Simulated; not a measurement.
# Eu8Rh2, r2SCAN: a self-consistent calculation at fixed positions

Program: an electronic-structure code (development build), plane waves with its own PAW datasets. The cell is a known structure type with other elements put in, at an estimated volume. It was generated, and needn't be a real material.

## Input

Lengths are in Å, energies in eV and positions fractional. Keys for the starting density, mixing and convergence are left out.

```yaml
crystal:
  lattice:
    - [-4.654355, 4.654355, 4.278054]
    - [4.654355, -4.654355, 4.278054]
    - [4.654355, 4.654355, -4.278054]
  atoms:
    - { symbol: Eu, position: [0.2351, 0.9308, 0.3043] }
    - { symbol: Eu, position: [0.6808, 0.8765, 0.1957] }
    - { symbol: Eu, position: [0.6265, 0.9308, 0.6957] }
    - { symbol: Eu, position: [0.6808, 0.4851, 0.8043] }
    - { symbol: Eu, position: [0.5149, 0.3192, 0.1957] }
    - { symbol: Eu, position: [0.0692, 0.7649, 0.6957] }
    - { symbol: Eu, position: [0.1235, 0.3192, 0.8043] }
    - { symbol: Eu, position: [0.0692, 0.3735, 0.3043] }
    - { symbol: Rh, position: [0.0, 0.0, 0.0] }
    - { symbol: Rh, position: [0.75, 0.25, 0.5] }
kpoints:
  mp_grid: { grid: [3, 3, 3], shift: [0.5, 0.5, 0.5] }
magnetization:
  spin_polarized: false
scf:
  occupations: { method: fermi_dirac }
  lower_state_search: standard
hamiltonian:
  pseudopotentials: { kind: paw }
  xc: r2scan
basis:
  ecutwfc: 500
```

## Result

- Free energy: -83014.5635 eV per cell, -8301.4563 eV per atom (its zero depends on the PAW datasets)
- Energy extrapolated to zero smearing: -83014.0129 eV per cell
- Valence electrons: 170
- k-points at the start of the run: 14 (the crystal's symmetry wasn't imposed)
- Spin: not polarised

Electrons near each atom are the smooth valence density's integral over a sphere (radii in Å: Eu 1.40, Rh 1.40). The spheres may overlap, only waves up to 11 Å⁻¹ are summed, and the values aren't ionic charges.

| Atom | Electrons |
|---|---|
| Eu 1 | 14.68 |
| Eu 2 | 14.68 |
| Eu 3 | 14.68 |
| Eu 4 | 14.68 |
| Eu 5 | 14.68 |
| Eu 6 | 14.68 |
| Eu 7 | 14.68 |
| Eu 8 | 14.68 |
| Rh 9 | 16.26 |
| Rh 10 | 16.26 |

Long-wave Fourier components of the smooth valence density, as its integral over the cell times exp(-iG·r), in electrons:

| h k l | d, Å | Re | Im |
|---|---|---|---|
| 0 1 0 | 6.299 | 16.5 | -16.5 |
| 0 1 -1 | 6.299 | 16.5 | 16.5 |
| 1 0 0 | 6.299 | 16.5 | 16.5 |
| 1 0 -1 | 6.299 | 16.5 | -16.5 |
| 1 -1 1 | 4.654 | 39.7 | 0.00 |
| 1 -1 -1 | 4.654 | 39.7 | 0.00 |
| 0 1 1 | 3.743 | -5.99 | -5.99 |
| 0 1 -2 | 3.743 | -5.99 | 5.99 |
| 1 0 1 | 3.743 | -5.99 | 5.99 |
| 1 0 -2 | 3.743 | -5.99 | -5.99 |
| 1 -2 0 | 3.743 | -5.99 | 5.99 |
| 1 -2 1 | 3.743 | -5.99 | -5.99 |
| 2 -1 0 | 3.743 | -5.99 | 5.99 |
| 2 -1 -1 | 3.743 | -5.99 | -5.99 |

This state isn't known to be the ground state.
